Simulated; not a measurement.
# CaPb3, r2SCAN: a self-consistent calculation at fixed positions

Program: an electronic-structure code (development build), plane waves with its own PAW datasets. The cell is strained, with displaced atoms. It was generated, and needn't be a real material.

## Input

Lengths are in Å, energies in eV and positions fractional. Keys for the starting density, mixing and convergence are left out.

```yaml
crystal:
  lattice:
    - [5.029466, -0.022259, -0.008538]
    - [-0.022259, 5.001657, 0.006497]
    - [-0.008538, 0.006497, 5.016729]
  atoms:
    - { symbol: Ca, position: [0.013862, 0.000888, 0.041764] }
    - { symbol: Pb, position: [0.954953, 0.522236, 0.533278] }
    - { symbol: Pb, position: [0.548983, 0.96426, 0.483465] }
    - { symbol: Pb, position: [0.43717, 0.563942, 0.997155] }
kpoints:
  mp_grid: { grid: [4, 4, 4], shift: [0.0, 0.5, 0.5] }
magnetization:
  spin_polarized: false
scf:
  occupations: { method: fermi_dirac }
  lower_state_search: "off"
hamiltonian:
  pseudopotentials: { kind: paw }
  xc: r2scan
basis:
  ecutwfc: 500
```

## Result

- Free energy: -37585.4718 eV per cell, -9396.3680 eV per atom (its zero depends on the PAW datasets)
- Energy extrapolated to zero smearing: -37585.4527 eV per cell
- Valence electrons: 52
- k-points at the start of the run: 32
- Spin: not polarised

Electrons near each atom are the smooth valence density's integral over a sphere (radii in Å: Ca 1.40, Pb 1.40). The spheres may overlap, only waves up to 11 Å⁻¹ are summed, and the values aren't ionic charges.

| Atom | Electrons |
|---|---|
| Ca 1 | 8.37 |
| Pb 2 | 12.03 |
| Pb 3 | 12.06 |
| Pb 4 | 12.04 |

Long-wave Fourier components of the smooth valence density, as its integral over the cell times exp(-iG·r), in electrons:

| h k l | d, Å | Re | Im |
|---|---|---|---|
| 1 0 0 | 5.029 | -2.38 | 1.48 |
| 0 0 1 | 5.017 | -3.22 | -0.67 |
| 0 1 0 | 5.002 | -2.55 | 8.16 |
| 1 -1 0 | 3.562 | -3.25 | 6.57 |
| 1 0 -1 | 3.558 | -1.71 | -9.78 |
| 0 1 1 | 3.546 | -2.17 | -4.18 |
| 1 0 1 | 3.546 | -2.32 | -8.10 |
| 0 1 -1 | 3.537 | -1.95 | 4.75 |
| 1 1 0 | 3.531 | -2.43 | -1.13 |
| 1 -1 -1 | 2.910 | 22.1 | 6.01 |
| 1 -1 1 | 2.899 | 23.6 | 1.92 |
| 1 1 -1 | 2.888 | 26.2 | 1.87 |
| 1 1 1 | 2.887 | 26.6 | -2.12 |
| 2 0 0 | 2.515 | 19.0 | 3.29 |

This state isn't known to be the ground state.
